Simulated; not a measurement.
# Sr6Ga2N6, PBE: a self-consistent calculation at fixed positions

Program: an electronic-structure code (development build), plane waves with its own PAW datasets. The cell is strained, with displaced atoms. It was generated, and needn't be a real material.

## Input

Lengths are in Å, energies in eV and positions fractional. Keys for the starting density, mixing and convergence are left out.

```yaml
crystal:
  lattice:
    - [7.373784, 0.008198, 0.018118]
    - [-3.679793, 6.374239, 0.005873]
    - [0.012924, 0.012299, 5.375819]
  atoms:
    - { symbol: Sr, position: [0.335549, 0.283788, 0.255736] }
    - { symbol: Sr, position: [0.077213, 0.360031, 0.726825] }
    - { symbol: Sr, position: [0.740086, 0.074923, 0.272734] }
    - { symbol: Sr, position: [0.6507, 0.718969, 0.75441] }
    - { symbol: Sr, position: [0.944555, 0.64847, 0.24141] }
    - { symbol: Sr, position: [0.276513, 0.927933, 0.751178] }
    - { symbol: Ga, position: [0.32752, 0.658054, 0.250045] }
    - { symbol: Ga, position: [0.667282, 0.343146, 0.722688] }
    - { symbol: "N", position: [0.098774, 0.41542, 0.26445] }
    - { symbol: "N", position: [0.687822, 0.083381, 0.752929] }
    - { symbol: "N", position: [0.62076, 0.689362, 0.254681] }
    - { symbol: "N", position: [0.904813, 0.611976, 0.748899] }
    - { symbol: "N", position: [0.287681, 0.910272, 0.255464] }
    - { symbol: "N", position: [0.407274, 0.289788, 0.755525] }
kpoints:
  mp_grid: { grid: [3, 3, 4], shift: [0.5, 0.5, 0.0] }
magnetization:
  spin_polarized: false
scf:
  occupations: { method: fermi_dirac }
  lower_state_search: "off"
hamiltonian:
  pseudopotentials: { kind: paw }
  xc: pbe
basis:
  ecutwfc: 420
```

## Result

- Free energy: -31142.1170 eV per cell, -2224.4369 eV per atom (its zero depends on the PAW datasets)
- Energy extrapolated to zero smearing: -31142.1155 eV per cell
- Valence electrons: 116
- k-points at the start of the run: 19
- Spin: not polarised

Electrons near each atom are the smooth valence density's integral over a sphere (radii in Å: Sr 1.40, Ga 1.40, N 1.02). The spheres may overlap, only waves up to 11 Å⁻¹ are summed, and the values aren't ionic charges.

| Atom | Electrons |
|---|---|
| Sr 1 | 8.23 |
| Sr 2 | 8.18 |
| Sr 3 | 8.16 |
| Sr 4 | 8.22 |
| Sr 5 | 8.31 |
| Sr 6 | 8.23 |
| Ga 7 | 12.98 |
| Ga 8 | 13.13 |
| N 9 | 4.98 |
| N 10 | 4.73 |
| N 11 | 4.71 |
| N 12 | 4.83 |
| N 13 | 4.75 |
| N 14 | 4.91 |

Long-wave Fourier components of the smooth valence density, as the integral over the cell of the density times exp(-iG·r), in electrons:

| h k l | d, Å | Re | Im |
|---|---|---|---|
| 1 0 0 | 6.390 | -9.96 | -1.10 |
| 0 1 0 | 6.378 | -14.2 | 0.95 |
| 1 -1 0 | 6.378 | -11.3 | -0.89 |
| 0 0 1 | 5.376 | -4.21 | -0.12 |
| 1 0 1 | 4.127 | -18.9 | -4.15 |
| 0 1 1 | 4.120 | 17.9 | 4.19 |
| 1 -1 1 | 4.114 | 20.6 | -0.85 |
| 1 -1 -1 | 4.107 | -17.7 | -0.44 |
| 0 1 -1 | 4.101 | -16.0 | 1.96 |
| 1 0 -1 | 4.101 | 19.0 | 1.47 |
| 1 1 0 | 3.687 | -4.26 | 1.78 |
| 2 -1 0 | 3.687 | -5.99 | 2.10 |
| 1 -2 0 | 3.680 | -3.88 | -0.05 |
| 2 0 0 | 3.195 | -18.7 | -1.77 |

This state isn't known to be the ground state.
